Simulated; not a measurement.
# Zn, PBE: a self-consistent calculation at fixed positions

Program: an electronic-structure code (development build), plane waves with its own PAW datasets. The system is an isolated atom, molecule or cluster in a periodic box.

## Input

Lengths are in Å, energies in eV and positions fractional. Keys for the starting density, mixing and convergence are left out.

```yaml
crystal:
  lattice:
    - [6.241478, 0.0, 0.0]
    - [0.0, 9.049685, 0.0]
    - [0.0, 0.0, 8.71708]
  atoms:
    - { symbol: Zn, position: [0.486133, 0.286357, 0.142918] }
kpoints:
  mp_grid: { grid: [1, 1, 1], shift: [0.0, 0.0, 0.0] }
magnetization:
  spin_polarized: false
scf:
  occupations: { method: fermi_dirac }
  lower_state_search: "off"
hamiltonian:
  pseudopotentials: { kind: paw }
  xc: pbe
basis:
  ecutwfc: 420
```

## Result

- Free energy: -3318.0010 eV per cell, -3318.0010 eV per atom (its zero depends on the PAW datasets)
- Energy extrapolated to zero smearing: -3318.0010 eV per cell
- Valence electrons: 12
- k-points at the start of the run: 1
- Spin: not polarised

Electrons near each atom are the smooth valence density's integral over a sphere (radii in Å: Zn 1.40). The spheres may overlap, only waves up to 11 Å⁻¹ are summed, and the values aren't ionic charges.

| Atom | Electrons |
|---|---|
| Zn 1 | 10.81 |

Long-wave Fourier components of the smooth valence density, as its integral over the cell times exp(-iG·r), in electrons:

| h k l | d, Å | Re | Im |
|---|---|---|---|
| 0 1 0 | 9.050 | -2.58 | -11.1 |
| 0 0 1 | 8.717 | 7.08 | -8.89 |
| 0 1 1 | 6.278 | -9.80 | -4.67 |
| 0 1 -1 | 6.278 | 6.74 | -8.51 |
| 1 0 0 | 6.242 | -10.8 | -0.94 |
| 1 1 0 | 5.138 | 1.46 | 10.3 |
| 1 -1 0 | 5.138 | 3.22 | -9.86 |
| 1 0 1 | 5.075 | -7.12 | 7.50 |
| 1 0 -1 | 5.075 | -5.72 | -8.62 |
| 0 2 0 | 4.525 | -9.00 | 4.43 |
| 1 1 1 | 4.426 | 8.57 | 5.04 |
| 1 1 -1 | 4.426 | -6.83 | 7.23 |
| 1 -1 1 | 4.426 | -5.47 | -8.30 |
| 1 -1 -1 | 4.426 | 9.32 | -3.48 |

This state isn't known to be the ground state.
